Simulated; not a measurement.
# Te4Y2, r2SCAN: a self-consistent calculation at fixed positions

Program: an electronic-structure code (development build), plane waves with its own PAW datasets. The cell is a known structure type with other elements put in, at an estimated volume. It was generated, and needn't be a real material.

## Input

Lengths are in Å, energies in eV and positions fractional. Keys for the starting density, mixing and convergence are left out.

```yaml
crystal:
  lattice:
    - [4.448383, 0.0, 0.0]
    - [0.0, 4.448383, 0.0]
    - [0.0, 0.0, 8.959255]
  atoms:
    - { symbol: Te, position: [0.0, 0.0, 0.0] }
    - { symbol: Te, position: [0.5, 0.5, 0.0] }
    - { symbol: Te, position: [0.5, 0.0, 0.638] }
    - { symbol: Te, position: [0.0, 0.5, 0.362] }
    - { symbol: "Y", position: [0.5, 0.0, 0.275] }
    - { symbol: "Y", position: [0.0, 0.5, 0.725] }
kpoints:
  mp_grid: { grid: [4, 4, 2], shift: [0.0, 0.0, 0.0] }
magnetization:
  spin_polarized: false
scf:
  occupations: { method: gaussian, width: 0.0231 }
  lower_state_search: "off"
hamiltonian:
  pseudopotentials: { kind: paw }
  xc: r2scan
basis:
  ecutwfc: 500
```

## Result

- Free energy: -35706.7792 eV per cell, -5951.1299 eV per atom (its zero depends on the PAW datasets)
- Energy extrapolated to zero smearing: -35706.7791 eV per cell
- Valence electrons: 86
- k-points at the start of the run: 12
- Spin: not polarised

Electrons near each atom are the smooth valence density's integral over a sphere (radii in Å: Te 1.40, Y 1.40). The spheres may overlap, only waves up to 11 Å⁻¹ are summed, and the values aren't ionic charges.

| Atom | Electrons |
|---|---|
| Te 1 | 14.13 |
| Te 2 | 14.13 |
| Te 3 | 14.23 |
| Te 4 | 14.23 |
| Y 5 | 8.68 |
| Y 6 | 8.68 |

Long-wave Fourier components of the smooth valence density, as its integral over the cell times exp(-iG·r), in electrons:

| h k l | d, Å | Re | Im |
|---|---|---|---|
| 0 0 1 | 8.959 | 7.37 | 0.00 |
| 0 0 2 | 4.480 | 6.55 | 0.00 |
| 0 1 1 | 3.984 | 0.00 | 4.38 |
| 0 1 -1 | 3.984 | 0.00 | -4.38 |
| 1 0 1 | 3.984 | 0.00 | -4.38 |
| 1 0 -1 | 3.984 | 0.00 | 4.38 |
| 0 1 2 | 3.156 | 0.00 | -16.1 |
| 0 1 -2 | 3.156 | 0.00 | 16.1 |
| 1 0 2 | 3.156 | 0.00 | 16.1 |
| 1 0 -2 | 3.156 | 0.00 | -16.1 |
| 1 1 0 | 3.146 | -10.9 | 0.00 |
| 1 -1 0 | 3.146 | -10.9 | 0.00 |
| 0 0 3 | 2.986 | 39.2 | 0.00 |
| 1 1 1 | 2.968 | 32.3 | 0.00 |

This state isn't known to be the ground state.
